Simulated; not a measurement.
# Cr2O2Br2, PBE: a self-consistent calculation at fixed positions

Program: an electronic-structure code (development build), plane waves with its own PAW datasets. The cell is strained, with displaced atoms. It was generated, and needn't be a real material.

## Input

Lengths are in Å, energies in eV and positions fractional. Keys for the starting density, mixing and convergence are left out.

```yaml
crystal:
  lattice:
    - [3.870771, 0.005475, -0.000822]
    - [0.004581, 3.241443, 0.002064]
    - [-0.001778, 0.005339, 8.40046]
  atoms:
    - { symbol: Cr, position: [0.250061, 0.220459, 0.104529] }
    - { symbol: Cr, position: [0.768041, 0.736554, 0.890592] }
    - { symbol: O, position: [0.245761, 0.752492, 0.957529] }
    - { symbol: O, position: [0.762664, 0.247226, 0.042083] }
    - { symbol: Br, position: [0.250526, 0.772772, 0.320805] }
    - { symbol: Br, position: [0.742812, 0.252902, 0.680917] }
kpoints:
  mp_grid: { grid: [5, 6, 2], shift: [0.0, 0.5, 0.5] }
magnetization:
  spin_polarized: false
scf:
  occupations: { method: fermi_dirac }
  lower_state_search: "off"
hamiltonian:
  pseudopotentials: { kind: paw }
  xc: pbe
basis:
  ecutwfc: 420
```

## Result

- Free energy: -13457.2164 eV per cell, -2242.8694 eV per atom (its zero depends on the PAW datasets)
- Energy extrapolated to zero smearing: -13457.0008 eV per cell
- Valence electrons: 54
- k-points at the start of the run: 30
- Spin: not polarised

Electrons near each atom are the smooth valence density's integral over a sphere (radii in Å: Cr 1.40, O 0.95, Br 1.40). The spheres may overlap, only waves up to 11 Å⁻¹ are summed, and the values aren't ionic charges.

| Atom | Electrons |
|---|---|
| Cr 1 | 13.82 |
| Cr 2 | 13.79 |
| O 3 | 5.70 |
| O 4 | 5.69 |
| Br 5 | 6.16 |
| Br 6 | 6.18 |

Long-wave Fourier components of the smooth valence density, as its integral over the cell times exp(-iG·r), in electrons:

| h k l | d, Å | Re | Im |
|---|---|---|---|
| 0 0 1 | 8.400 | 26.3 | 0.35 |
| 0 0 2 | 4.200 | 8.09 | 0.25 |
| 1 0 0 | 3.871 | 1.56 | -0.07 |
| 1 0 -1 | 3.516 | 18.1 | -0.74 |
| 1 0 1 | 3.515 | -15.2 | 0.33 |
| 0 1 0 | 3.241 | 1.56 | 0.10 |
| 0 1 1 | 3.025 | -7.90 | -2.09 |
| 0 1 -1 | 3.023 | 9.40 | 1.91 |
| 1 0 -2 | 2.847 | 9.94 | -1.56 |
| 1 0 2 | 2.846 | -8.61 | 0.37 |
| 0 0 3 | 2.800 | 3.03 | -0.42 |
| 0 1 2 | 2.568 | -22.9 | -2.37 |
| 0 1 -2 | 2.565 | 23.3 | 1.50 |
| 1 1 0 | 2.489 | -4.77 | -1.73 |

This state isn't known to be the ground state.
